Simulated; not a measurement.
# Be8Se8, PBE: a self-consistent calculation at fixed positions

Program: an electronic-structure code (development build), plane waves with its own PAW datasets. The cell is strained, with displaced atoms. It was generated, and needn't be a real material.

## Input

Lengths are in Å, energies in eV and positions fractional. Keys for the starting density, mixing and convergence are left out.

```yaml
crystal:
  lattice:
    - [2.584971, -2.563619, 5.177254]
    - [-0.078006, -5.081126, -5.115194]
    - [5.110009, 5.128523, 0.030609]
  atoms:
    - { symbol: Be, position: [0.007116, 0.020622, 0.985349] }
    - { symbol: Be, position: [0.972918, 0.968408, 0.502579] }
    - { symbol: Be, position: [0.524284, 0.038775, 0.768165] }
    - { symbol: Be, position: [0.525179, 0.981193, 0.232057] }
    - { symbol: Be, position: [0.991085, 0.505909, 0.994553] }
    - { symbol: Be, position: [0.987349, 0.525844, 0.497605] }
    - { symbol: Be, position: [0.491386, 0.504701, 0.745371] }
    - { symbol: Be, position: [0.48623, 0.521947, 0.317984] }
    - { symbol: Se, position: [0.128469, 0.885242, 0.201973] }
    - { symbol: Se, position: [0.171091, 0.852543, 0.677563] }
    - { symbol: Se, position: [0.626425, 0.889638, 0.995712] }
    - { symbol: Se, position: [0.631352, 0.885499, 0.450768] }
    - { symbol: Se, position: [0.150112, 0.405327, 0.207284] }
    - { symbol: Se, position: [0.118311, 0.355059, 0.67463] }
    - { symbol: Se, position: [0.614664, 0.360091, 0.920125] }
    - { symbol: Se, position: [0.615684, 0.349566, 0.418111] }
kpoints:
  mp_grid: { grid: [3, 3, 3], shift: [0.5, 0.5, 0.0] }
magnetization:
  spin_polarized: false
scf:
  occupations: { method: fermi_dirac }
  lower_state_search: "off"
hamiltonian:
  pseudopotentials: { kind: paw }
  xc: pbe
basis:
  ecutwfc: 420
```

## Result

- Free energy: -44502.3539 eV per cell, -2781.3971 eV per atom (its zero depends on the PAW datasets)
- Energy extrapolated to zero smearing: -44502.3539 eV per cell
- Valence electrons: 144
- k-points at the start of the run: 14
- Spin: not polarised

Electrons near each atom are the smooth valence density's integral over a sphere (radii in Å: Be 1.31, Se 1.40). The spheres may overlap, only waves up to 11 Å⁻¹ are summed, and the values aren't ionic charges.

| Atom | Electrons |
|---|---|
| Be 1 | 1.79 |
| Be 2 | 2.22 |
| Be 3 | 2.64 |
| Be 4 | 3.38 |
| Be 5 | 2.04 |
| Be 6 | 2.38 |
| Be 7 | 2.01 |
| Be 8 | 2.42 |
| Se 9 | 15.18 |
| Se 10 | 15.36 |
| Se 11 | 15.46 |
| Se 12 | 15.37 |
| Se 13 | 15.33 |
| Se 14 | 15.20 |
| Se 15 | 15.36 |
| Se 16 | 15.34 |

Long-wave Fourier components of the smooth valence density, as its integral over the cell times exp(-iG·r), in electrons:

| h k l | d, Å | Re | Im |
|---|---|---|---|
| 0 1 -1 | 6.170 | -2.82 | 3.01 |
| 0 0 1 | 6.127 | -4.30 | -5.78 |
| 1 0 0 | 5.940 | -5.50 | -4.00 |
| 0 1 0 | 5.822 | 2.87 | -2.10 |
| 1 -1 0 | 5.138 | -7.81 | 1.45 |
| 1 -1 1 | 4.738 | 4.60 | -4.04 |
| 1 0 -1 | 4.710 | -4.96 | 2.88 |
| 1 1 -1 | 3.932 | -7.21 | -1.69 |
| 1 0 1 | 3.926 | -1.32 | 4.02 |
| 0 1 -2 | 3.620 | -2.55 | 10.5 |
| 1 1 0 | 3.585 | 0.30 | 6.89 |
| 1 -2 1 | 3.466 | -3.42 | -7.58 |
| 1 -1 -1 | 3.440 | -1.65 | 2.62 |
| 0 2 -1 | 3.432 | 1.23 | 7.72 |

This state isn't known to be the ground state.
